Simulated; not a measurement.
# ScFe, a composed functional: a self-consistent calculation at fixed positions

Program: an electronic-structure code (development build), plane waves with its own PAW datasets. The cell is a known structure type with other elements put in, then strained and with its atoms displaced. It was generated, and needn't be a real material.

## Input

Lengths are in Å, energies in eV and positions fractional. Keys for the starting density, mixing and convergence are left out.

```yaml
crystal:
  lattice:
    - [3.180313, 0.001441, -0.034041]
    - [0.001441, 3.215457, -0.010912]
    - [-0.034041, -0.010912, 3.15152]
  atoms:
    - { symbol: Sc, position: [0.489729, 0.498002, 0.51765] }
    - { symbol: Fe, position: [0.964443, 0.986608, 0.967578] }
kpoints:
  mp_grid: { grid: [6, 6, 6], shift: [0.0, 0.0, 0.5] }
magnetization:
  spin_polarized: false
scf:
  occupations: { method: fermi_dirac }
  lower_state_search: "off"
hamiltonian:
  pseudopotentials: { kind: paw }
  xc:
    exchange: { pbe: { weight: 1.0, kappa: 0.896, mu: 0.2131 } }
    correlation: pbesol
basis:
  ecutwfc: 420
```

## Result

- Free energy: -6622.0189 eV per cell, -3311.0095 eV per atom (its zero depends on the PAW datasets)
- Energy extrapolated to zero smearing: -6621.9585 eV per cell
- Valence electrons: 27
- k-points at the start of the run: 108
- Spin: not polarised

Electrons near each atom are the smooth valence density's integral over a sphere (radii in Å: Sc 1.40, Fe 1.40). The spheres may overlap, only waves up to 11 Å⁻¹ are summed, and the values aren't ionic charges.

| Atom | Electrons |
|---|---|
| Sc 1 | 9.78 |
| Fe 2 | 15.64 |

Long-wave Fourier components of the smooth valence density, as its integral over the cell times exp(-iG·r), in electrons:

| h k l | d, Å | Re | Im |
|---|---|---|---|
| 0 1 0 | 3.215 | 5.17 | 0.93 |
| 1 0 0 | 3.180 | 4.91 | 2.21 |
| 0 0 1 | 3.151 | 4.97 | 3.15 |
| 1 0 -1 | 2.263 | 14.1 | 1.02 |
| 1 1 0 | 2.262 | 13.7 | 3.21 |
| 1 -1 0 | 2.260 | 14.0 | 1.55 |
| 0 1 -1 | 2.258 | 14.0 | -0.54 |
| 0 1 1 | 2.243 | 13.6 | 2.19 |
| 1 0 1 | 2.215 | 13.0 | 3.61 |
| 1 1 -1 | 1.855 | 4.10 | 0.12 |
| 1 -1 -1 | 1.846 | 4.09 | -1.08 |
| 1 -1 1 | 1.827 | 3.59 | 2.76 |
| 1 1 1 | 1.820 | 3.05 | 3.82 |
| 0 2 0 | 1.608 | 9.22 | 1.16 |

This state isn't known to be the ground state.
